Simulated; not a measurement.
# Fe2C2O6, r2SCAN: a self-consistent calculation at fixed positions

Program: an electronic-structure code (development build), plane waves with its own PAW datasets. The cell is a known structure type with other elements put in, at an estimated volume. It was generated, and needn't be a real material.

## Input

Lengths are in Å, energies in eV and positions fractional. Keys for the starting density, mixing and convergence are left out.

```yaml
crystal:
  lattice:
    - [4.6842627, 0.0, 0.0]
    - [-2.34213085, 4.05669049, 0.0]
    - [-2.34213085, 1.35222983, 5.11985976]
  atoms:
    - { symbol: Fe, position: [0.0, 0.0, 0.0] }
    - { symbol: Fe, position: [0.5, 0.5, 0.5] }
    - { symbol: C, position: [0.25, 0.75, 0.75] }
    - { symbol: C, position: [0.75, 0.25, 0.25] }
    - { symbol: O, position: [0.5192, 0.75, 0.75] }
    - { symbol: O, position: [0.25, 0.0192, 0.75] }
    - { symbol: O, position: [0.9808, 0.4808, 0.75] }
    - { symbol: O, position: [0.4808, 0.25, 0.25] }
    - { symbol: O, position: [0.75, 0.9808, 0.25] }
    - { symbol: O, position: [0.0192, 0.5192, 0.25] }
kpoints:
  mp_grid: { grid: [5, 5, 4], shift: [0.5, 0.5, 0.0] }
magnetization:
  spin_polarized: false
scf:
  occupations: { method: fermi_dirac }
  lower_state_search: "off"
hamiltonian:
  pseudopotentials: { kind: paw }
  xc: r2scan
basis:
  ecutwfc: 500
```

## Result

- Free energy: -12881.9495 eV per cell, -1288.1950 eV per atom (its zero depends on the PAW datasets)
- Energy extrapolated to zero smearing: -12881.9492 eV per cell
- Valence electrons: 76
- k-points at the start of the run: 33
- Spin: not polarised

Electrons near each atom are the smooth valence density's integral over a sphere (radii in Å: Fe 1.40, C 1.06, O 0.95). The spheres may overlap, only waves up to 11 Å⁻¹ are summed, and the values aren't ionic charges.

| Atom | Electrons |
|---|---|
| Fe 1 | 15.34 |
| Fe 2 | 15.34 |
| C 3 | 6.24 |
| C 4 | 6.24 |
| O 5 | 6.02 |
| O 6 | 6.02 |
| O 7 | 6.02 |
| O 8 | 6.02 |
| O 9 | 6.02 |
| O 10 | 6.02 |

Long-wave Fourier components of the smooth valence density, as its integral over the cell times exp(-iG·r), in electrons:

| h k l | d, Å | Re | Im |
|---|---|---|---|
| 1 0 -1 | 3.587 | 12.6 | 0.00 |
| 0 1 1 | 3.587 | 12.6 | 0.00 |
| 1 -1 0 | 3.587 | 12.6 | 0.00 |
| 1 0 1 | 2.789 | 31.8 | 0.00 |
| 1 -1 -2 | 2.789 | 31.8 | 0.00 |
| 0 1 -1 | 2.789 | 31.8 | 0.00 |
| 0 0 2 | 2.560 | -6.49 | 0.00 |
| 1 -2 -1 | 2.342 | 13.3 | 0.00 |
| 1 1 0 | 2.342 | 13.3 | 0.00 |
| 2 -1 -1 | 2.342 | 13.3 | 0.00 |
| 2 -1 0 | 2.130 | -14.6 | 0.00 |
| 2 -1 -2 | 2.130 | 14.6 | 0.00 |
| 1 1 1 | 2.130 | 14.6 | 0.00 |
| 1 1 -1 | 2.130 | -14.6 | 0.00 |

This state isn't known to be the ground state.
